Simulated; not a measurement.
# Cu2Te4Ga2, r2SCAN: a self-consistent calculation at fixed positions

Program: an electronic-structure code (development build), plane waves with its own PAW datasets. The cell is strained, with displaced atoms. It was generated, and needn't be a real material.

## Input

Lengths are in Å, energies in eV and positions fractional. Keys for the starting density, mixing and convergence are left out.

```yaml
crystal:
  lattice:
    - [0.005537, 5.973332, 0.01576]
    - [5.92299, 0.005537, 0.044201]
    - [2.920351, 2.973777, -5.683684]
  atoms:
    - { symbol: Cu, position: [0.999463, 0.029051, 0.051198] }
    - { symbol: Cu, position: [0.664712, 0.248115, 0.506547] }
    - { symbol: Te, position: [0.369536, 0.37904, 0.748733] }
    - { symbol: Te, position: [0.638177, 0.188838, 0.194436] }
    - { symbol: Te, position: [0.86879, 0.869078, 0.724952] }
    - { symbol: Te, position: [0.089419, 0.621491, 0.260495] }
    - { symbol: Ga, position: [0.516114, 0.459526, 0.00214] }
    - { symbol: Ga, position: [0.247256, 0.817695, 0.510293] }
kpoints:
  mp_grid: { grid: [4, 4, 3], shift: [0.0, 0.5, 0.0] }
magnetization:
  spin_polarized: false
scf:
  occupations: { method: fermi_dirac }
  lower_state_search: "off"
hamiltonian:
  pseudopotentials: { kind: paw }
  xc: r2scan
basis:
  ecutwfc: 500
```

## Result

- Free energy: -48819.7855 eV per cell, -6102.4732 eV per atom (its zero depends on the PAW datasets)
- Energy extrapolated to zero smearing: -48819.7847 eV per cell
- Valence electrons: 128
- k-points at the start of the run: 24
- Spin: not polarised

Electrons near each atom are the smooth valence density's integral over a sphere (radii in Å: Cu 1.40, Te 1.40, Ga 1.40). The spheres may overlap, only waves up to 11 Å⁻¹ are summed, and the values aren't ionic charges.

| Atom | Electrons |
|---|---|
| Cu 1 | 18.75 |
| Cu 2 | 18.80 |
| Te 3 | 14.37 |
| Te 4 | 14.77 |
| Te 5 | 14.37 |
| Te 6 | 14.14 |
| Ga 7 | 12.87 |
| Ga 8 | 12.24 |

Long-wave Fourier components of the smooth valence density, as the integral over the cell of the density times exp(-iG·r), in electrons:

| h k l | d, Å | Re | Im |
|---|---|---|---|
| 0 0 1 | 5.713 | 0.65 | -3.56 |
| 1 0 0 | 5.305 | 0.13 | 7.87 |
| 0 1 0 | 5.291 | 5.74 | -15.4 |
| 1 0 1 | 5.282 | 11.4 | -8.95 |
| 0 1 1 | 5.226 | -2.32 | -5.63 |
| 1 1 1 | 4.209 | 1.13 | -12.1 |
| 1 -1 0 | 4.202 | 3.13 | -18.7 |
| 1 1 0 | 3.413 | 48.2 | 43.2 |
| 1 -1 1 | 3.396 | 36.6 | 44.2 |
| 1 -1 -1 | 3.374 | 45.1 | -23.7 |
| 1 1 2 | 3.366 | 49.4 | -48.2 |
| 0 1 -1 | 3.226 | 4.70 | -2.02 |
| 1 0 -1 | 3.219 | 6.68 | 6.59 |
| 1 0 2 | 3.204 | -0.16 | -0.56 |

This state isn't known to be the ground state.
